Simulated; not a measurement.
# C2CuRb, r2SCAN: a self-consistent calculation at fixed positions

Program: an electronic-structure code (development build), plane waves with its own PAW datasets. The cell is a slab in vacuum. It was generated, and needn't be a real material.

## Input

Lengths are in Å, energies in eV and positions fractional. Keys for the starting density, mixing and convergence are left out.

```yaml
crystal:
  lattice:
    - [4.491378, 0.0, 0.0]
    - [-0.025437, -4.936582, 0.0]
    - [0.0, 0.0, 19.28101668]
  atoms:
    - { symbol: C, position: [0.991084, 0.359891, 0.5589793] }
    - { symbol: C, position: [0.998474, 0.611305, 0.55915188] }
    - { symbol: Cu, position: [0.993385, 0.991992, 0.55800006] }
    - { symbol: Rb, position: [0.49352, 0.49356, 0.44084812] }
kpoints:
  mp_grid: { grid: [4, 4, 1], shift: [0.0, 0.5, 0.0] }
magnetization:
  spin_polarized: false
scf:
  occupations: { method: gaussian, width: 0.1022 }
  lower_state_search: "off"
hamiltonian:
  pseudopotentials: { kind: paw }
  xc: r2scan
efield:
  axis: 3
  dipole_correction: true
basis:
  ecutwfc: 500
```

## Result

- Free energy: -10409.9006 eV per cell, -2602.4752 eV per atom (its zero depends on the PAW datasets)
- Energy extrapolated to zero smearing: -10409.8931 eV per cell
- Valence electrons: 36
- k-points at the start of the run: 8
- Spin: not polarised

Electrons near each atom are the smooth valence density's integral over a sphere (radii in Å: C 1.06, Cu 1.40, Rb 1.40). The spheres may overlap, only waves up to 11 Å⁻¹ are summed, and the values aren't ionic charges.

| Atom | Electrons |
|---|---|
| C 1 | 4.33 |
| C 2 | 4.28 |
| Cu 3 | 18.92 |
| Rb 4 | 7.43 |

Long-wave Fourier components of the smooth valence density, as its integral over the cell times exp(-iG·r), in electrons:

| h k l | d, Å | Re | Im |
|---|---|---|---|
| 0 0 1 | 19.281 | -33.2 | 6.59 |
| 0 0 2 | 9.640 | 25.5 | -12.2 |
| 0 0 3 | 6.427 | -14.8 | 15.8 |
| 0 1 0 | 4.937 | 5.79 | 0.16 |
| 0 0 4 | 4.820 | 3.26 | -17.1 |
| 0 1 1 | 4.782 | -5.76 | 6.40 |
| 0 1 -1 | 4.782 | -5.28 | -6.71 |
| 1 0 0 | 4.491 | 17.1 | 0.66 |
| 0 1 2 | 4.394 | 5.11 | -11.8 |
| 0 1 -2 | 4.394 | 4.22 | 12.1 |
| 1 0 1 | 4.374 | -16.3 | 9.67 |
| 1 0 -1 | 4.374 | -15.5 | -10.9 |
| 1 0 2 | 4.071 | 13.3 | -18.1 |
| 1 0 -2 | 4.071 | 11.8 | 19.1 |

This state isn't known to be the ground state.
